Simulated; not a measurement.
# Al8Lu4Ge8, PBE: a self-consistent calculation at fixed positions

Program: an electronic-structure code (development build), plane waves with its own PAW datasets. The cell is disordered. It was generated, and needn't be a real material.

## Input

Lengths are in Å, energies in eV and positions fractional. Keys for the starting density, mixing and convergence are left out.

```yaml
crystal:
  lattice:
    - [6.506263, 0.063698, -1.104524]
    - [1.21225, 7.51177, 0.782109]
    - [-0.505679, -1.487271, 8.028654]
  atoms:
    - { symbol: Al, position: [0.785589, 0.496542, 0.510459] }
    - { symbol: Al, position: [0.003047, 0.696324, 0.316324] }
    - { symbol: Al, position: [0.045692, 0.014941, 0.293579] }
    - { symbol: Al, position: [0.758685, 0.377034, 0.858627] }
    - { symbol: Al, position: [0.735349, 0.657638, 0.044878] }
    - { symbol: Al, position: [0.37037, 0.164195, 0.370092] }
    - { symbol: Al, position: [0.131891, 0.206816, 0.933299] }
    - { symbol: Al, position: [0.751561, 0.146623, 0.062358] }
    - { symbol: Lu, position: [0.426674, 0.447119, 0.108868] }
    - { symbol: Lu, position: [0.439213, 0.778795, 0.406326] }
    - { symbol: Lu, position: [0.460126, 0.060166, 0.746695] }
    - { symbol: Lu, position: [0.053792, 0.842525, 0.959529] }
    - { symbol: Ge, position: [0.45693, 0.980958, 0.114461] }
    - { symbol: Ge, position: [0.108855, 0.48415, 0.776744] }
    - { symbol: Ge, position: [0.908194, 0.790559, 0.594642] }
    - { symbol: Ge, position: [0.048035, 0.368556, 0.24114] }
    - { symbol: Ge, position: [0.733543, 0.200379, 0.367393] }
    - { symbol: Ge, position: [0.091391, 0.254638, 0.5339] }
    - { symbol: Ge, position: [0.405813, 0.670008, 0.81246] }
    - { symbol: Ge, position: [0.866949, 0.111721, 0.679265] }
kpoints:
  mp_grid: { grid: [3, 3, 3], shift: [0.0, 0.0, 0.0] }
magnetization:
  spin_polarized: false
scf:
  occupations: { method: methfessel_paxton, width: 0.0577 }
  lower_state_search: "off"
hamiltonian:
  pseudopotentials: { kind: paw }
  xc: pbe
basis:
  ecutwfc: 420
```

## Result

- Free energy: -97586.2990 eV per cell, -4879.3149 eV per atom (its zero depends on the PAW datasets)
- Energy extrapolated to zero smearing: -97586.2988 eV per cell
- Valence electrons: 236
- k-points at the start of the run: 14
- Spin: not polarised

Electrons near each atom are the smooth valence density's integral over a sphere (radii in Å: Al 1.40, Lu 1.40, Ge 1.40). The spheres may overlap, only waves up to 11 Å⁻¹ are summed, and the values aren't ionic charges.

| Atom | Electrons |
|---|---|
| Al 1 | 2.24 |
| Al 2 | 2.25 |
| Al 3 | 2.45 |
| Al 4 | 2.22 |
| Al 5 | 2.18 |
| Al 6 | 2.44 |
| Al 7 | 2.33 |
| Al 8 | 2.35 |
| Lu 9 | 22.91 |
| Lu 10 | 22.87 |
| Lu 11 | 22.84 |
| Lu 12 | 22.95 |
| Ge 13 | 12.98 |
| Ge 14 | 13.11 |
| Ge 15 | 13.04 |
| Ge 16 | 13.09 |
| Ge 17 | 13.32 |
| Ge 18 | 13.42 |
| Ge 19 | 12.93 |
| Ge 20 | 13.22 |

Long-wave Fourier components of the smooth valence density, as its integral over the cell times exp(-iG·r), in electrons:

| h k l | d, Å | Re | Im |
|---|---|---|---|
| 0 0 1 | 7.955 | 3.10 | 12.2 |
| 0 1 0 | 7.552 | 17.8 | 3.14 |
| 1 0 0 | 6.371 | -9.50 | -27.0 |
| 0 1 -1 | 5.638 | -2.28 | -10.7 |
| 1 0 -1 | 5.601 | -11.4 | -41.0 |
| 0 1 1 | 5.329 | -21.3 | 31.5 |
| 1 1 0 | 5.223 | 5.84 | 5.36 |
| 1 1 -1 | 4.878 | 34.3 | 42.9 |
| 1 -1 0 | 4.579 | -23.0 | 27.9 |
| 1 0 1 | 4.517 | -7.00 | -4.37 |
| 1 -1 -1 | 4.196 | 3.46 | -27.5 |
| 1 1 1 | 3.987 | -1.64 | 19.0 |
| 0 0 2 | 3.977 | -10.9 | -2.38 |
| 0 2 0 | 3.776 | -10.2 | 15.2 |

This state isn't known to be the ground state.
